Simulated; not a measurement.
# Pd10Ce2, r2SCAN +U: a self-consistent calculation at fixed positions

Program: an electronic-structure code (development build), plane waves with its own PAW datasets. The cell matches entry 1525516 of the Crystallography Open Database, at 0.980 times its volume per atom.

## Input

Lengths are in Å, energies in eV and positions fractional. Keys for the starting density, mixing and convergence are left out.

```yaml
crystal:
  lattice:
    - [5.33701481, 0.0, 0.0]
    - [-5.33701481, 9.24397189, 0.0]
    - [0.0, 0.0, 4.14902492]
  atoms:
    - { symbol: Pd, position: [0.3333, 0.33335, 0.0], spin: 1.0 }
    - { symbol: Pd, position: [0.3333, 0.83335, 0.0], spin: -1.0 }
    - { symbol: Pd, position: [0.6666, 0.16665, 0.0], spin: 1.0 }
    - { symbol: Pd, position: [0.6666, 0.66665, 0.0], spin: -1.0 }
    - { symbol: Ce, position: [0.0, 0.0, 0.0], spin: 1.0 }
    - { symbol: Ce, position: [0.0, 0.5, 0.0], spin: -1.0 }
    - { symbol: Pd, position: [0.5, 0.0, 0.5], spin: 1.0 }
    - { symbol: Pd, position: [0.5, 0.5, 0.5], spin: -1.0 }
    - { symbol: Pd, position: [0.5, 0.25, 0.5], spin: 1.0 }
    - { symbol: Pd, position: [0.5, 0.75, 0.5], spin: -1.0 }
    - { symbol: Pd, position: [0.0, 0.25, 0.5], spin: 1.0 }
    - { symbol: Pd, position: [0.0, 0.75, 0.5], spin: -1.0 }
kpoints:
  mp_grid: { grid: [4, 2, 4], shift: [0.0, 0.5, 0.0] }
magnetization:
  spin_polarized: true
scf:
  occupations: { method: cold, width: 0.0165 }
hamiltonian:
  pseudopotentials: { kind: paw }
  xc: r2scan
  hubbard:
    projectors: all-electron-ortho-atomic
    sites:
      - { species: Ce, l: f, u: 5.78, j: 0.59 }
      - { species: Pd, l: d, u: 3.2, j: 0.94 }
basis:
  ecutwfc: 500
```

## Result

- Free energy: -83036.0940 eV per cell, -6919.6745 eV per atom (its zero depends on the PAW datasets)
- Energy extrapolated to zero smearing: -83036.0940 eV per cell
- Valence electrons: 204
- k-points at the start of the run: 16 (the crystal's symmetry wasn't imposed)
- Spin: collinear

Electrons near each atom are the smooth valence density's integral over a sphere (radii in Å: Pd 1.40, Ce 1.40). The spheres may overlap, only waves up to 11 Å⁻¹ are summed, and the values aren't ionic charges. The spin moments are the program's own, from other spheres that don't overlap.

| Atom | Electrons | Spin moment, μB |
|---|---|---|
| Pd 1 | 17.65 | 0.00 |
| Pd 2 | 17.65 | 0.00 |
| Pd 3 | 17.65 | 0.00 |
| Pd 4 | 17.65 | 0.00 |
| Ce 5 | 9.20 | 1.00 |
| Ce 6 | 9.20 | -1.00 |
| Pd 7 | 17.62 | 0.00 |
| Pd 8 | 17.62 | 0.00 |
| Pd 9 | 17.62 | 0.00 |
| Pd 10 | 17.62 | 0.00 |
| Pd 11 | 17.62 | 0.00 |
| Pd 12 | 17.62 | 0.00 |

Long-wave Fourier components of the smooth valence density, as the integral over the cell of the density times exp(-iG·r), in electrons:

| h k l | d, Å | Re | Im |
|---|---|---|---|
| 1 0 0 | 4.622 | -44.4 | -0.01 |
| 1 -2 0 | 4.622 | -44.4 | -0.01 |
| 0 2 0 | 4.622 | -44.4 | 0.00 |
| 0 0 1 | 4.149 | -14.6 | 0.00 |
| 1 0 1 | 3.087 | 9.48 | -0.01 |
| 1 0 -1 | 3.087 | 9.50 | -0.01 |
| 1 -2 1 | 3.087 | 9.50 | -0.01 |
| 1 -2 -1 | 3.087 | 9.48 | -0.01 |
| 0 2 1 | 3.087 | 9.53 | 0.00 |
| 0 2 -1 | 3.087 | 9.52 | 0.00 |
| 2 -2 0 | 2.668 | 28.1 | 0.03 |
| 1 2 0 | 2.668 | 28.0 | 0.01 |
| 1 -4 0 | 2.668 | 28.0 | 0.01 |
| 2 0 0 | 2.311 | 41.2 | -0.01 |

This state isn't known to be the ground state. An open f shell has many self-consistent states, and a run often ends in a higher one.
